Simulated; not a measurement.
# Ge8Rb4I4Pt, a composed functional: a self-consistent calculation at fixed positions

Program: an electronic-structure code (development build), plane waves with its own PAW datasets. The cell is a crystal's, with a point defect. It was generated, and needn't be a real material.

## Input

Lengths are in Å, energies in eV and positions fractional. Keys for the starting density, mixing and convergence are left out.

```yaml
crystal:
  lattice:
    - [-7.909331, 0.058997, 8.516542]
    - [3.986074, -4.005063, 4.260051]
    - [3.953944, 3.9998, 4.285093]
  atoms:
    - { symbol: Ge, position: [0.400451, 0.391275, 0.802848] }
    - { symbol: Ge, position: [0.901413, 0.900158, 0.299863] }
    - { symbol: Ge, position: [0.101879, 0.689262, 0.108036] }
    - { symbol: Ge, position: [0.606015, 0.193287, 0.600565] }
    - { symbol: Ge, position: [0.100065, 0.103811, 0.692245] }
    - { symbol: Ge, position: [0.603532, 0.600002, 0.199889] }
    - { symbol: Ge, position: [0.395676, 0.802702, 0.402399] }
    - { symbol: Ge, position: [0.895008, 0.308886, 0.892764] }
    - { symbol: Rb, position: [0.377471, 0.873662, 0.878476] }
    - { symbol: Rb, position: [0.877594, 0.374758, 0.365229] }
    - { symbol: Rb, position: [0.12876, 0.616302, 0.626558] }
    - { symbol: Rb, position: [0.622963, 0.119958, 0.134747] }
    - { symbol: I, position: [0.169942, 0.176878, 0.167209] }
    - { symbol: I, position: [0.673868, 0.676894, 0.670058] }
    - { symbol: I, position: [0.321039, 0.319117, 0.328962] }
    - { symbol: I, position: [0.820978, 0.82812, 0.817442] }
    - { symbol: Pt, position: [0.499366, 0.50577, 0.501733] }
kpoints:
  mp_grid: { grid: [2, 3, 3], shift: [0.5, 0.0, 0.0] }
magnetization:
  spin_polarized: false
scf:
  occupations: { method: methfessel_paxton, width: 0.089 }
  lower_state_search: "off"
hamiltonian:
  pseudopotentials: { kind: paw }
  xc: { exchange: r2scan, correlation: pbesol }
basis:
  ecutwfc: 500
```

## Result

- Free energy: -90296.0103 eV per cell, -5311.5300 eV per atom (its zero depends on the PAW datasets)
- Energy extrapolated to zero smearing: -90296.0068 eV per cell
- Valence electrons: 234
- k-points at the start of the run: 9
- Spin: not polarised

Electrons near each atom are the smooth valence density's integral over a sphere (radii in Å: Ge 1.40, Rb 1.40, I 1.40, Pt 1.40). The spheres may overlap, only waves up to 11 Å⁻¹ are summed, and the values aren't ionic charges.

| Atom | Electrons |
|---|---|
| Ge 1 | 12.93 |
| Ge 2 | 12.47 |
| Ge 3 | 12.47 |
| Ge 4 | 12.79 |
| Ge 5 | 12.46 |
| Ge 6 | 12.88 |
| Ge 7 | 12.90 |
| Ge 8 | 12.47 |
| Rb 9 | 7.51 |
| Rb 10 | 7.50 |
| Rb 11 | 7.50 |
| Rb 12 | 7.50 |
| I 13 | 15.13 |
| I 14 | 15.16 |
| I 15 | 15.12 |
| I 16 | 15.14 |
| Pt 17 | 17.54 |

Long-wave Fourier components of the smooth valence density, as its integral over the cell times exp(-iG·r), in electrons:

| h k l | d, Å | Re | Im |
|---|---|---|---|
| 1 0 0 | 11.591 | -16.8 | 0.41 |
| 0 1 0 | 6.599 | -15.9 | -0.66 |
| 0 0 1 | 6.589 | -17.8 | -0.04 |
| 1 0 1 | 5.856 | 10.6 | -1.80 |
| 1 1 0 | 5.819 | 9.14 | -1.07 |
| 0 1 1 | 5.816 | 11.2 | -1.23 |
| 2 0 0 | 5.795 | 9.57 | -1.57 |
| 1 -1 0 | 5.654 | 52.6 | 2.43 |
| 1 0 -1 | 5.609 | 54.1 | 1.18 |
| 1 1 1 | 5.359 | -15.9 | -0.41 |
| 1 -1 -1 | 5.052 | -14.6 | -1.92 |
| 2 0 1 | 4.464 | -14.8 | -0.89 |
| 2 1 0 | 4.428 | -13.9 | 0.83 |
| 2 -1 0 | 4.284 | -13.5 | 0.53 |

This state isn't known to be the ground state.
